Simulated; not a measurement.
# Ge9I3, r2SCAN: a self-consistent calculation at fixed positions

Program: an electronic-structure code (development build), plane waves with its own PAW datasets. The cell is a known structure type with other elements put in, then strained and with its atoms displaced. It was generated, and needn't be a real material.

## Input

Lengths are in Å, energies in eV and positions fractional. Keys for the starting density, mixing and convergence are left out.

```yaml
crystal:
  lattice:
    - [6.419725, -0.027869, -0.139584]
    - [0.915448, 6.142213, -0.051199]
    - [0.728021, 0.032419, 6.842007]
  atoms:
    - { symbol: Ge, position: [0.51061, 0.242194, 0.905437] }
    - { symbol: Ge, position: [0.492821, 0.755763, 0.069797] }
    - { symbol: Ge, position: [0.835101, 0.220559, 0.511649] }
    - { symbol: Ge, position: [0.155476, 0.77732, 0.508745] }
    - { symbol: Ge, position: [0.716423, 0.709877, 0.433402] }
    - { symbol: Ge, position: [0.267574, 0.308985, 0.571432] }
    - { symbol: Ge, position: [0.005094, 0.492188, 0.499367] }
    - { symbol: I, position: [0.995301, 0.006919, 0.000448] }
    - { symbol: I, position: [0.655595, 0.240812, 0.162993] }
    - { symbol: I, position: [0.355257, 0.75755, 0.821958] }
    - { symbol: Ge, position: [0.116253, 0.46553, 0.194005] }
    - { symbol: Ge, position: [0.880782, 0.524016, 0.796932] }
kpoints:
  mp_grid: { grid: [3, 3, 3], shift: [0.0, 0.0, 0.5] }
magnetization:
  spin_polarized: false
scf:
  occupations: { method: gaussian, width: 0.0683 }
  lower_state_search: "off"
hamiltonian:
  pseudopotentials: { kind: paw }
  xc: r2scan
basis:
  ecutwfc: 500
```

## Result

- Free energy: -61285.5922 eV per cell, -5107.1327 eV per atom (its zero depends on the PAW datasets)
- Energy extrapolated to zero smearing: -61285.5856 eV per cell
- Valence electrons: 177
- k-points at the start of the run: 14
- Spin: not polarised

Electrons near each atom are the smooth valence density's integral over a sphere (radii in Å: Ge 1.40, I 1.40). The spheres may overlap, only waves up to 11 Å⁻¹ are summed, and the values aren't ionic charges.

| Atom | Electrons |
|---|---|
| Ge 1 | 13.34 |
| Ge 2 | 13.54 |
| Ge 3 | 13.04 |
| Ge 4 | 13.08 |
| Ge 5 | 12.86 |
| Ge 6 | 13.19 |
| Ge 7 | 14.98 |
| I 8 | 15.26 |
| I 9 | 15.58 |
| I 10 | 15.68 |
| Ge 11 | 12.93 |
| Ge 12 | 13.03 |

Long-wave Fourier components of the smooth valence density, as its integral over the cell times exp(-iG·r), in electrons:

| h k l | d, Å | Re | Im |
|---|---|---|---|
| 0 0 1 | 6.856 | -1.80 | 4.54 |
| 1 0 0 | 6.333 | 13.1 | 1.26 |
| 0 1 0 | 6.146 | -23.1 | -1.56 |
| 1 0 1 | 4.858 | -17.1 | 0.01 |
| 1 1 0 | 4.763 | 3.55 | -0.85 |
| 0 1 1 | 4.577 | 15.4 | -1.76 |
| 0 1 -1 | 4.577 | 27.5 | -0.43 |
| 1 0 -1 | 4.470 | -41.6 | 2.73 |
| 1 -1 0 | 4.126 | -29.8 | 5.03 |
| 1 1 1 | 4.032 | 34.0 | 0.22 |
| 1 1 -1 | 3.802 | 14.5 | -2.65 |
| 1 -1 1 | 3.623 | 17.7 | -2.14 |
| 1 -1 -1 | 3.453 | -9.99 | 1.16 |
| 0 0 2 | 3.428 | 37.6 | -3.47 |

This state isn't known to be the ground state.
